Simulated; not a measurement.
# B4O6, r2SCAN: a self-consistent calculation at fixed positions

Program: an electronic-structure code (development build), plane waves with its own PAW datasets. The cell is a known structure type with other elements put in, at an estimated volume. It was generated, and needn't be a real material.

## Input

Lengths are in Å, energies in eV and positions fractional. Keys for the starting density, mixing and convergence are left out.

```yaml
crystal:
  lattice:
    - [2.121069, 3.673798, 0.0]
    - [-2.121069, 3.673798, 0.0]
    - [-2.121069, 1.224597, 3.812322]
  atoms:
    - { symbol: B, position: [0.3554, 0.2892, 0.0662] }
    - { symbol: B, position: [0.1446, 0.7108, 0.4338] }
    - { symbol: B, position: [0.6446, 0.7108, 0.9338] }
    - { symbol: B, position: [0.8554, 0.2892, 0.5662] }
    - { symbol: O, position: [0.5549, 0.1951, 0.75] }
    - { symbol: O, position: [0.25, 0.8049, 0.75] }
    - { symbol: O, position: [0.9451, 0.5, 0.75] }
    - { symbol: O, position: [0.4451, 0.8049, 0.25] }
    - { symbol: O, position: [0.75, 0.1951, 0.25] }
    - { symbol: O, position: [0.0549, 0.5, 0.25] }
kpoints:
  mp_grid: { grid: [5, 6, 5], shift: [0.5, 0.5, 0.0] }
magnetization:
  spin_polarized: false
scf:
  occupations: { method: fermi_dirac }
  lower_state_search: "off"
hamiltonian:
  pseudopotentials: { kind: paw }
  xc: r2scan
basis:
  ecutwfc: 500
```

## Result

- Free energy: -4036.1482 eV per cell, -403.6148 eV per atom (its zero depends on the PAW datasets)
- Energy extrapolated to zero smearing: -4036.1482 eV per cell
- Valence electrons: 48
- k-points at the start of the run: 75
- Spin: not polarised

Electrons near each atom are the smooth valence density's integral over a sphere (radii in Å: B 1.15, O 0.95). The spheres may overlap, only waves up to 11 Å⁻¹ are summed, and the values aren't ionic charges.

| Atom | Electrons |
|---|---|
| B 1 | 3.61 |
| B 2 | 3.61 |
| B 3 | 3.61 |
| B 4 | 3.61 |
| O 5 | 5.96 |
| O 6 | 5.96 |
| O 7 | 5.96 |
| O 8 | 5.96 |
| O 9 | 5.96 |
| O 10 | 5.96 |

Long-wave Fourier components of the smooth valence density, as its integral over the cell times exp(-iG·r), in electrons:

| h k l | d, Å | Re | Im |
|---|---|---|---|
| 1 1 1 | 3.091 | -4.03 | 0.00 |
| 0 1 0 | 3.091 | -4.03 | 0.00 |
| 1 0 -1 | 3.091 | -4.03 | 0.00 |
| 1 0 1 | 2.256 | 0.24 | 0.00 |
| 0 1 2 | 2.256 | 0.24 | 0.00 |
| 1 1 -1 | 2.256 | 0.24 | 0.00 |
| 1 -1 -1 | 2.121 | -7.61 | 0.00 |
| 1 2 1 | 2.121 | -7.61 | 0.00 |
| 2 1 0 | 2.121 | -7.61 | 0.00 |
| 0 0 2 | 1.906 | -16.3 | 0.00 |
| 1 -1 0 | 1.853 | -13.9 | 0.00 |
| 1 2 2 | 1.853 | -13.9 | 0.00 |
| 1 -1 -2 | 1.853 | 13.9 | 0.00 |
| 2 1 1 | 1.853 | 13.9 | 0.00 |

This state isn't known to be the ground state.
